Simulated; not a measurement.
# K2OsF6, r2SCAN: a self-consistent calculation at fixed positions

Program: an electronic-structure code (development build), plane waves with its own PAW datasets. The cell is a known structure type with other elements put in, at an estimated volume. It was generated, and needn't be a real material.

## Input

Lengths are in Å, energies in eV and positions fractional. Keys for the starting density, mixing and convergence are left out.

```yaml
crystal:
  lattice:
    - [0.0, 4.088309, 4.088309]
    - [4.088309, 0.0, 4.088309]
    - [4.088309, 4.088309, 0.0]
  atoms:
    - { symbol: K, position: [0.25, 0.25, 0.25] }
    - { symbol: K, position: [0.75, 0.75, 0.75] }
    - { symbol: Os, position: [0.0, 0.0, 0.0] }
    - { symbol: F, position: [0.757, 0.243, 0.243] }
    - { symbol: F, position: [0.243, 0.757, 0.243] }
    - { symbol: F, position: [0.243, 0.757, 0.757] }
    - { symbol: F, position: [0.757, 0.243, 0.757] }
    - { symbol: F, position: [0.243, 0.243, 0.757] }
    - { symbol: F, position: [0.757, 0.757, 0.243] }
kpoints:
  mp_grid: { grid: [4, 4, 4], shift: [0.0, 0.0, 0.0] }
magnetization:
  spin_polarized: false
scf:
  occupations: { method: gaussian, width: 0.1238 }
  lower_state_search: "off"
hamiltonian:
  pseudopotentials: { kind: paw }
  xc: r2scan
basis:
  ecutwfc: 500
```

## Result

- Free energy: -19345.0714 eV per cell, -2149.4524 eV per atom (its zero depends on the PAW datasets)
- Energy extrapolated to zero smearing: -19344.9940 eV per cell
- Valence electrons: 76
- k-points at the start of the run: 8
- Spin: not polarised

Electrons near each atom are the smooth valence density's integral over a sphere (radii in Å: K 1.40, Os 1.40, F 0.96). The spheres may overlap, only waves up to 11 Å⁻¹ are summed, and the values aren't ionic charges.

| Atom | Electrons |
|---|---|
| K 1 | 7.82 |
| K 2 | 7.82 |
| Os 3 | 15.10 |
| F 4 | 6.72 |
| F 5 | 6.72 |
| F 6 | 6.72 |
| F 7 | 6.72 |
| F 8 | 6.72 |
| F 9 | 6.72 |

Long-wave Fourier components of the smooth valence density, as the integral over the cell of the density times exp(-iG·r), in electrons:

| h k l | d, Å | Re | Im |
|---|---|---|---|
| 0 0 1 | 4.721 | 13.8 | 0.00 |
| 0 1 0 | 4.721 | 13.8 | 0.00 |
| 1 0 0 | 4.721 | 13.8 | 0.00 |
| 1 1 1 | 4.721 | 13.8 | 0.00 |
| 0 1 1 | 4.088 | 11.1 | 0.00 |
| 1 0 1 | 4.088 | 11.1 | 0.00 |
| 1 1 0 | 4.088 | 11.1 | 0.00 |
| 1 2 1 | 2.891 | 7.66 | 0.00 |
| 2 1 1 | 2.891 | 7.66 | 0.00 |
| 0 1 -1 | 2.891 | 7.66 | 0.00 |
| 1 0 -1 | 2.891 | 7.66 | 0.00 |
| 1 1 2 | 2.891 | 7.66 | 0.00 |
| 1 -1 0 | 2.891 | 7.66 | 0.00 |
| 0 1 2 | 2.465 | 6.74 | 0.00 |

This state isn't known to be the ground state.
